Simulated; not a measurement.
# C6Pt3Rb6, PBE: a self-consistent calculation at fixed positions

Program: an electronic-structure code (development build), plane waves with its own PAW datasets. The cell is a slab in vacuum. It was generated, and needn't be a real material.

## Input

Lengths are in Å, energies in eV and positions fractional. Keys for the starting density, mixing and convergence are left out.

```yaml
crystal:
  lattice:
    - [5.493649, 0.0, 0.0]
    - [-0.101933, 5.519512, 0.0]
    - [0.0, 0.0, 21.310559]
  atoms:
    - { symbol: C, position: [0.348445, 0.90723, 0.036932] }
    - { symbol: C, position: [0.318532, 0.409875, 0.242881] }
    - { symbol: C, position: [0.261197, 0.870978, 0.447348] }
    - { symbol: C, position: [0.616979, 0.901321, 0.03606] }
    - { symbol: C, position: [0.562966, 0.409185, 0.238387] }
    - { symbol: C, position: [0.512066, 0.866794, 0.447008] }
    - { symbol: Pt, position: [0.005579, 0.930588, 0.025425] }
    - { symbol: Pt, position: [0.952378, 0.410926, 0.243888] }
    - { symbol: Pt, position: [0.879661, 0.838901, 0.446103] }
    - { symbol: Rb, position: [0.269813, 0.888221, 0.167415] }
    - { symbol: Rb, position: [0.172341, 0.381617, 0.374369] }
    - { symbol: Rb, position: [0.120477, 0.874995, 0.592925] }
    - { symbol: Rb, position: [0.70869, 0.421306, 0.104275] }
    - { symbol: Rb, position: [0.631975, 0.867034, 0.311719] }
    - { symbol: Rb, position: [0.596693, 0.365687, 0.517983] }
kpoints:
  mp_grid: { grid: [4, 3, 1], shift: [0.0, 0.5, 0.0] }
magnetization:
  spin_polarized: false
scf:
  occupations: { method: fermi_dirac }
  lower_state_search: "off"
hamiltonian:
  pseudopotentials: { kind: paw }
  xc: pbe
basis:
  ecutwfc: 420
```

## Result

- Free energy: -58674.6180 eV per cell, -3911.6412 eV per atom (its zero depends on the PAW datasets)
- Energy extrapolated to zero smearing: -58674.5641 eV per cell
- Valence electrons: 132
- k-points at the start of the run: 7
- Spin: not polarised

Electrons near each atom are the smooth valence density's integral over a sphere (radii in Å: C 1.06, Pt 1.40, Rb 1.40). The spheres may overlap, only waves up to 11 Å⁻¹ are summed, and the values aren't ionic charges.

| Atom | Electrons |
|---|---|
| C 1 | 3.90 |
| C 2 | 4.10 |
| C 3 | 3.96 |
| C 4 | 3.71 |
| C 5 | 4.03 |
| C 6 | 4.01 |
| Pt 7 | 17.03 |
| Pt 8 | 17.10 |
| Pt 9 | 17.10 |
| Rb 10 | 7.48 |
| Rb 11 | 7.50 |
| Rb 12 | 7.44 |
| Rb 13 | 7.47 |
| Rb 14 | 7.49 |
| Rb 15 | 7.46 |

Long-wave Fourier components of the smooth valence density, as its integral over the cell times exp(-iG·r), in electrons:

| h k l | d, Å | Re | Im |
|---|---|---|---|
| 0 0 1 | 21.311 | -12.0 | -60.5 |
| 0 0 2 | 10.655 | 21.3 | -5.73 |
| 0 0 3 | 7.104 | 0.41 | -7.93 |
| 0 1 0 | 5.519 | 12.5 | 18.0 |
| 1 0 0 | 5.493 | 23.9 | 7.21 |
| 0 1 1 | 5.343 | 3.50 | 6.13 |
| 0 1 -1 | 5.343 | 9.06 | -17.2 |
| 0 0 4 | 5.328 | 29.0 | -0.92 |
| 1 0 1 | 5.319 | 8.58 | -11.9 |
| 1 0 -1 | 5.319 | -2.62 | 4.58 |
| 0 1 2 | 4.901 | 32.5 | 24.3 |
| 0 1 -2 | 4.901 | 39.8 | 26.2 |
| 1 0 2 | 4.882 | 0.84 | 5.74 |
| 1 0 -2 | 4.882 | 10.7 | 4.83 |

This state isn't known to be the ground state.
